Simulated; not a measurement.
# Cu4Sc4O8, PBE +U: a self-consistent calculation at fixed positions

Program: an electronic-structure code (development build), plane waves with its own PAW datasets. The cell matches entry 4000162 of the Crystallography Open Database, at 0.972 times its volume per atom.

## Input

Lengths are in Å, energies in eV and positions fractional. Keys for the starting density, mixing and convergence are left out.

```yaml
crystal:
  lattice:
    - [1.59413272, 2.76111594, 0.0]
    - [-1.59413272, 2.76111594, 11.29891473]
    - [3.18826544, 0.0, 11.29891473]
  atoms:
    - { symbol: Cu, position: [0.375, 0.2917, 0.9583] }
    - { symbol: Cu, position: [0.875, 0.7917, 0.4583] }
    - { symbol: Cu, position: [0.12495, 0.20835, 0.54165] }
    - { symbol: Cu, position: [0.62495, 0.70835, 0.04165] }
    - { symbol: Sc, position: [0.0, 0.0, 0.0] }
    - { symbol: Sc, position: [0.5, 0.5, 0.5] }
    - { symbol: Sc, position: [0.25, 0.75, 0.75] }
    - { symbol: Sc, position: [0.75, 0.25, 0.25] }
    - { symbol: O, position: [0.455235, 0.211465, 0.878065] }
    - { symbol: O, position: [0.955235, 0.711465, 0.378065] }
    - { symbol: O, position: [0.205185, 0.128115, 0.461415] }
    - { symbol: O, position: [0.705185, 0.628115, 0.961415] }
    - { symbol: O, position: [0.294765, 0.371935, 0.038535] }
    - { symbol: O, position: [0.794765, 0.871935, 0.538535] }
    - { symbol: O, position: [0.044815, 0.288585, 0.621885] }
    - { symbol: O, position: [0.544815, 0.788585, 0.121885] }
kpoints:
  mp_grid: { grid: [6, 4, 4], shift: [0.5, 0.5, 0.5] }
magnetization:
  spin_polarized: true
scf:
  occupations: { method: fermi_dirac }
hamiltonian:
  pseudopotentials: { kind: paw }
  xc: pbe
  hubbard:
    projectors: all-electron-ortho-atomic
    sites: [{ species: Cu, l: d, u_eff: 5.73 }]
basis:
  ecutwfc: 420
```

## Result

- Free energy: -39598.3072 eV per cell, -2474.8942 eV per atom (its zero depends on the PAW datasets)
- Energy extrapolated to zero smearing: -39598.3072 eV per cell
- Valence electrons: 168
- k-points at the start of the run: 48
- Spin: collinear, with every site's spin moment under 0.01 μB

Electrons near each atom are the smooth valence density's integral over a sphere (radii in Å: Cu 1.40, Sc 1.40, O 0.95). The spheres may overlap, only waves up to 11 Å⁻¹ are summed, and the values aren't ionic charges.

| Atom | Electrons |
|---|---|
| Cu 1 | 19.16 |
| Cu 2 | 19.16 |
| Cu 3 | 19.16 |
| Cu 4 | 19.16 |
| Sc 5 | 10.08 |
| Sc 6 | 10.08 |
| Sc 7 | 10.08 |
| Sc 8 | 10.08 |
| O 9 | 5.80 |
| O 10 | 5.80 |
| O 11 | 5.80 |
| O 12 | 5.80 |
| O 13 | 5.80 |
| O 14 | 5.80 |
| O 15 | 5.80 |
| O 16 | 5.80 |

Long-wave Fourier components of the smooth valence density, as its integral over the cell times exp(-iG·r), in electrons:

| h k l | d, Å | Re | Im |
|---|---|---|---|
| 0 2 2 | 5.649 | -14.3 | 0.00 |
| 0 4 4 | 2.825 | 59.3 | 0.00 |
| 0 1 -1 | 2.761 | -21.7 | 0.01 |
| 1 0 1 | 2.761 | -21.7 | -0.01 |
| 1 1 0 | 2.761 | -21.7 | 0.00 |
| 0 2 0 | 2.682 | -63.2 | 0.02 |
| 0 0 2 | 2.682 | 63.2 | 0.02 |
| 1 1 2 | 2.682 | -63.2 | -0.02 |
| 1 -1 0 | 2.682 | 63.2 | 0.02 |
| 1 0 -1 | 2.682 | -63.2 | 0.00 |
| 1 2 1 | 2.682 | 63.2 | 0.00 |
| 1 2 3 | 2.481 | 40.8 | 0.01 |
| 0 1 3 | 2.481 | 40.8 | 0.01 |
| 0 3 1 | 2.481 | 40.8 | -0.01 |

This state isn't known to be the ground state.
